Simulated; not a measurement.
# S8Tl4In4, r2SCAN: a self-consistent calculation at fixed positions

Program: an electronic-structure code (development build), plane waves with its own PAW datasets. The cell is a slab in vacuum. It was generated, and needn't be a real material.

## Input

Lengths are in Å, energies in eV and positions fractional. Keys for the starting density, mixing and convergence are left out.

```yaml
crystal:
  lattice:
    - [3.947486, 0.0, 0.0]
    - [-1.138684, 15.063089, 0.0]
    - [0.0, 0.0, 23.01015981]
  atoms:
    - { symbol: S, position: [0.32594, 0.599611, 0.46537649] }
    - { symbol: S, position: [0.738763, 0.589221, 0.62296941] }
    - { symbol: S, position: [0.223337, 0.095284, 0.37245835] }
    - { symbol: S, position: [0.770667, 0.103437, 0.50840523] }
    - { symbol: S, position: [0.267711, 0.924126, 0.46409794] }
    - { symbol: S, position: [0.748429, 0.903007, 0.63059796] }
    - { symbol: S, position: [0.280502, 0.408429, 0.36940204] }
    - { symbol: S, position: [0.753092, 0.409167, 0.51879163] }
    - { symbol: Tl, position: [0.248857, 0.251422, 0.48512646] }
    - { symbol: Tl, position: [0.780786, 0.229028, 0.61938641] }
    - { symbol: Tl, position: [0.349124, 0.739352, 0.38514767] }
    - { symbol: Tl, position: [0.780423, 0.753318, 0.52118386] }
    - { symbol: In, position: [0.783568, 0.000811, 0.41996468] }
    - { symbol: In, position: [0.249603, 0.007668, 0.56511254] }
    - { symbol: In, position: [0.757372, 0.499813, 0.42410871] }
    - { symbol: In, position: [0.309269, 0.508987, 0.56510567] }
kpoints:
  mp_grid: { grid: [5, 2, 1], shift: [0.0, 0.0, 0.0] }
magnetization:
  spin_polarized: false
scf:
  occupations: { method: methfessel_paxton, width: 0.1298 }
  lower_state_search: "off"
hamiltonian:
  pseudopotentials: { kind: paw }
  xc: r2scan
efield:
  axis: 3
  dipole_correction: true
basis:
  ecutwfc: 500
```

## Result

- Free energy: -75531.1410 eV per cell, -4720.6963 eV per atom (its zero depends on the PAW datasets)
- Energy extrapolated to zero smearing: -75531.1404 eV per cell
- Valence electrons: 152
- k-points at the start of the run: 6
- Spin: not polarised

Electrons near each atom are the smooth valence density's integral over a sphere (radii in Å: S 1.32, Tl 1.40, In 1.40). The spheres may overlap, only waves up to 11 Å⁻¹ are summed, and the values aren't ionic charges.

| Atom | Electrons |
|---|---|
| S 1 | 5.35 |
| S 2 | 5.16 |
| S 3 | 5.15 |
| S 4 | 5.30 |
| S 5 | 5.37 |
| S 6 | 4.97 |
| S 7 | 5.09 |
| S 8 | 5.30 |
| Tl 9 | 11.16 |
| Tl 10 | 11.11 |
| Tl 11 | 11.14 |
| Tl 12 | 11.12 |
| In 13 | 11.47 |
| In 14 | 11.19 |
| In 15 | 11.33 |
| In 16 | 11.34 |

Long-wave Fourier components of the smooth valence density, as the integral over the cell of the density times exp(-iG·r), in electrons:

| h k l | d, Å | Re | Im |
|---|---|---|---|
| 0 0 1 | 23.010 | -130 | -2.81 |
| 0 1 0 | 15.063 | 0.90 | -0.53 |
| 0 1 1 | 12.603 | 5.36 | 1.54 |
| 0 1 -1 | 12.603 | -6.34 | -0.70 |
| 0 0 2 | 11.505 | 77.6 | 4.40 |
| 0 1 2 | 9.143 | -9.37 | -1.48 |
| 0 1 -2 | 9.143 | 8.54 | 0.73 |
| 0 0 3 | 7.670 | -21.0 | -4.05 |
| 0 2 0 | 7.532 | 17.9 | -7.18 |
| 0 2 1 | 7.158 | -15.0 | 3.12 |
| 0 2 -1 | 7.158 | -17.4 | 8.91 |
| 0 1 3 | 6.835 | 8.61 | 0.89 |
| 0 1 -3 | 6.835 | -6.35 | 1.08 |
| 0 2 2 | 6.301 | 9.19 | 1.17 |

This state isn't known to be the ground state.
